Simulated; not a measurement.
# Ti2Ge2Dy2, PBEsol: a self-consistent calculation at fixed positions

Program: an electronic-structure code (development build), plane waves with its own PAW datasets. The cell is strained, with displaced atoms. It was generated, and needn't be a real material.

## Input

Lengths are in Å, energies in eV and positions fractional. Keys for the starting density, mixing and convergence are left out.

```yaml
crystal:
  lattice:
    - [4.040777, -0.00263, 0.002471]
    - [-0.00263, 4.051573, -0.010494]
    - [0.004658, -0.019786, 7.631311]
  atoms:
    - { symbol: Ti, position: [0.726794, 0.290417, 0.001807] }
    - { symbol: Ti, position: [0.253824, 0.771467, 0.998048] }
    - { symbol: Ge, position: [0.282021, 0.276106, 0.257208] }
    - { symbol: Ge, position: [0.722782, 0.779523, 0.738229] }
    - { symbol: Dy, position: [0.218709, 0.247659, 0.684675] }
    - { symbol: Dy, position: [0.750384, 0.758435, 0.348413] }
kpoints:
  mp_grid: { grid: [5, 5, 3], shift: [0.0, 0.5, 0.0] }
magnetization:
  spin_polarized: false
scf:
  occupations: { method: fermi_dirac }
  lower_state_search: "off"
hamiltonian:
  pseudopotentials: { kind: paw }
  xc: pbesol
basis:
  ecutwfc: 420
```

## Result

- Free energy: -34444.3788 eV per cell, -5740.7298 eV per atom (its zero depends on the PAW datasets)
- Energy extrapolated to zero smearing: -34443.5775 eV per cell
- Valence electrons: 92
- k-points at the start of the run: 38
- Spin: not polarised

Electrons near each atom are the smooth valence density's integral over a sphere (radii in Å: Ti 1.40, Ge 1.40, Dy 1.40). The spheres may overlap, only waves up to 11 Å⁻¹ are summed, and the values aren't ionic charges.

| Atom | Electrons |
|---|---|
| Ti 1 | 10.90 |
| Ti 2 | 10.87 |
| Ge 3 | 13.09 |
| Ge 4 | 13.15 |
| Dy 5 | 17.97 |
| Dy 6 | 17.92 |

Long-wave Fourier components of the smooth valence density, as its integral over the cell times exp(-iG·r), in electrons:

| h k l | d, Å | Re | Im |
|---|---|---|---|
| 0 0 1 | 7.631 | 2.48 | 1.87 |
| 0 1 0 | 4.051 | 0.21 | 0.14 |
| 1 0 0 | 4.041 | -2.75 | 0.26 |
| 0 0 2 | 3.816 | -19.6 | 2.52 |
| 0 1 -1 | 3.586 | -4.96 | -6.02 |
| 1 0 1 | 3.573 | 1.28 | -0.21 |
| 0 1 1 | 3.571 | 1.82 | 0.67 |
| 1 0 -1 | 3.569 | -5.89 | -5.93 |
| 1 -1 0 | 2.863 | 29.2 | 2.30 |
| 1 1 0 | 2.859 | -28.6 | -0.20 |
| 0 1 -2 | 2.785 | 16.8 | 4.38 |
| 1 0 2 | 2.776 | -16.6 | 2.41 |
| 1 0 -2 | 2.772 | 17.9 | 5.58 |
| 0 1 2 | 2.771 | -19.3 | 4.58 |

This state isn't known to be the ground state.
